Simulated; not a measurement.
# Se2Rh3Cl2, r2SCAN: a self-consistent calculation at fixed positions

Program: an electronic-structure code (development build), plane waves with its own PAW datasets. The cell is a stack of two films. It was generated, and needn't be a real material.

## Input

Lengths are in Å, energies in eV and positions fractional. Keys for the starting density, mixing and convergence are left out.

```yaml
crystal:
  lattice:
    - [3.684172, -0.00233, 0.0175]
    - [-0.003628, 5.608861, -0.103996]
    - [0.033025, -0.126027, 6.850706]
  atoms:
    - { symbol: Se, position: [0.935308, 0.313223, 0.377699] }
    - { symbol: Se, position: [0.905186, 0.826326, 0.04865] }
    - { symbol: Rh, position: [0.397049, 0.037465, 0.232924], spin: 1.0 }
    - { symbol: Rh, position: [0.444831, 0.523863, 0.263747], spin: 1.0 }
    - { symbol: Rh, position: [0.511132, 0.575724, 0.925242], spin: 1.0 }
    - { symbol: Cl, position: [0.453268, 0.767644, 0.572307] }
    - { symbol: Cl, position: [0.930626, 0.303037, 0.761376] }
kpoints:
  mp_grid: { grid: [5, 3, 3], shift: [0.0, 0.5, 0.5] }
magnetization:
  spin_polarized: true
scf:
  occupations: { method: fermi_dirac, width: 0.0703 }
hamiltonian:
  pseudopotentials: { kind: paw }
  xc: r2scan
basis:
  ecutwfc: 500
```

## Result

- Free energy: -32369.4109 eV per cell, -4624.2016 eV per atom (its zero depends on the PAW datasets)
- Energy extrapolated to zero smearing: -32369.3743 eV per cell
- Valence electrons: 97
- k-points at the start of the run: 23
- Spin: collinear, with every site's spin moment under 0.01 μB

Electrons near each atom are the smooth valence density's integral over a sphere (radii in Å: Se 1.40, Rh 1.40, Cl 1.28). The spheres may overlap, only waves up to 11 Å⁻¹ are summed, and the values aren't ionic charges.

| Atom | Electrons |
|---|---|
| Se 1 | 15.25 |
| Se 2 | 15.37 |
| Rh 3 | 16.23 |
| Rh 4 | 16.50 |
| Rh 5 | 16.40 |
| Cl 6 | 6.18 |
| Cl 7 | 6.19 |

Long-wave Fourier components of the smooth valence density, as its integral over the cell times exp(-iG·r), in electrons:

| h k l | d, Å | Re | Im |
|---|---|---|---|
| 0 0 1 | 6.847 | 12.4 | -29.4 |
| 0 1 0 | 5.606 | -13.4 | 5.28 |
| 0 1 -1 | 4.418 | 6.91 | 24.6 |
| 0 1 1 | 4.261 | -5.64 | 14.8 |
| 1 0 0 | 3.684 | -12.8 | 1.46 |
| 0 0 2 | 3.424 | -7.67 | 11.1 |
| 1 0 1 | 3.257 | -12.4 | 10.7 |
| 1 0 -1 | 3.231 | 1.94 | -2.08 |
| 1 -1 0 | 3.080 | 10.6 | 9.21 |
| 1 1 0 | 3.077 | 9.77 | -15.0 |
| 0 1 -2 | 2.971 | -14.0 | 35.6 |
| 0 1 2 | 2.875 | 13.4 | -2.34 |
| 1 -1 1 | 2.839 | 17.1 | -8.71 |
| 1 1 -1 | 2.820 | 3.42 | 10.3 |

This state isn't known to be the ground state.
